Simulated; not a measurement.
# Tb3Rh4Li4, BLYP: a self-consistent calculation at fixed positions

Program: an electronic-structure code (development build), plane waves with its own PAW datasets. The cell is a known structure type with other elements put in, at an estimated volume. It was generated, and needn't be a real material.

## Input

Lengths are in Å, energies in eV and positions fractional. Keys for the starting density, mixing and convergence are left out.

```yaml
crystal:
  lattice:
    - [0.0, 6.65135746, 0.0]
    - [4.3288987, 0.0, 0.0]
    - [2.16444935, 3.32567823, -7.1953237]
  atoms:
    - { symbol: Tb, position: [0.0, 0.0, 0.0] }
    - { symbol: Tb, position: [0.36734, 0.86734, 0.26532] }
    - { symbol: Tb, position: [0.63266, 0.13266, 0.73468] }
    - { symbol: Rh, position: [0.68203, 0.5, 0.0] }
    - { symbol: Rh, position: [0.31797, 0.5, 0.0] }
    - { symbol: Rh, position: [0.21293, 0.21293, 0.57414] }
    - { symbol: Rh, position: [0.78707, 0.78707, 0.42586] }
    - { symbol: Li, position: [0.6411, 0.3304, 0.3392] }
    - { symbol: Li, position: [0.0197, 0.3304, 0.3392] }
    - { symbol: Li, position: [0.3589, 0.6696, 0.6608] }
    - { symbol: Li, position: [0.9803, 0.6696, 0.6608] }
kpoints:
  mp_grid: { grid: [3, 4, 3], shift: [0.0, 0.0, 0.5] }
magnetization:
  spin_polarized: false
scf:
  occupations: { method: gaussian, width: 0.0197 }
  lower_state_search: "off"
hamiltonian:
  pseudopotentials: { kind: paw }
  xc: blyp
basis:
  ecutwfc: 420
```

## Result

- Free energy: -56373.8851 eV per cell, -5124.8986 eV per atom (its zero depends on the PAW datasets)
- Energy extrapolated to zero smearing: -56373.8809 eV per cell
- Valence electrons: 137
- k-points at the start of the run: 14
- Spin: not polarised

Electrons near each atom are the smooth valence density's integral over a sphere (radii in Å: Tb 1.40, Rh 1.40, Li 1.40). The spheres may overlap, only waves up to 11 Å⁻¹ are summed, and the values aren't ionic charges.

| Atom | Electrons |
|---|---|
| Tb 1 | 16.84 |
| Tb 2 | 16.84 |
| Tb 3 | 16.84 |
| Rh 4 | 16.31 |
| Rh 5 | 16.31 |
| Rh 6 | 16.21 |
| Rh 7 | 16.21 |
| Li 8 | 3.00 |
| Li 9 | 3.00 |
| Li 10 | 3.00 |
| Li 11 | 3.00 |

Long-wave Fourier components of the smooth valence density, as its integral over the cell times exp(-iG·r), in electrons:

| h k l | d, Å | Re | Im |
|---|---|---|---|
| 0 0 1 | 7.195 | 11.4 | 0.00 |
| 1 0 0 | 6.038 | -9.29 | 0.00 |
| 1 0 1 | 6.038 | -9.29 | 0.00 |
| 0 1 0 | 4.145 | 8.56 | 0.00 |
| 0 1 1 | 4.145 | 8.57 | 0.00 |
| 1 0 2 | 3.891 | 5.34 | 0.00 |
| 1 0 -1 | 3.891 | 5.34 | 0.00 |
| 1 1 1 | 3.628 | 18.7 | 0.00 |
| 1 -1 0 | 3.628 | 18.7 | 0.00 |
| 0 0 2 | 3.598 | 23.0 | 0.00 |
| 2 0 1 | 3.326 | 39.8 | 0.00 |
| 1 1 2 | 3.240 | 5.18 | 0.00 |
| 1 -1 1 | 3.240 | 5.18 | 0.00 |
| 1 1 0 | 3.240 | 5.18 | 0.00 |

A later search on this cell and these settings reached a state 60 meV per atom lower, so the state above isn't the ground state.
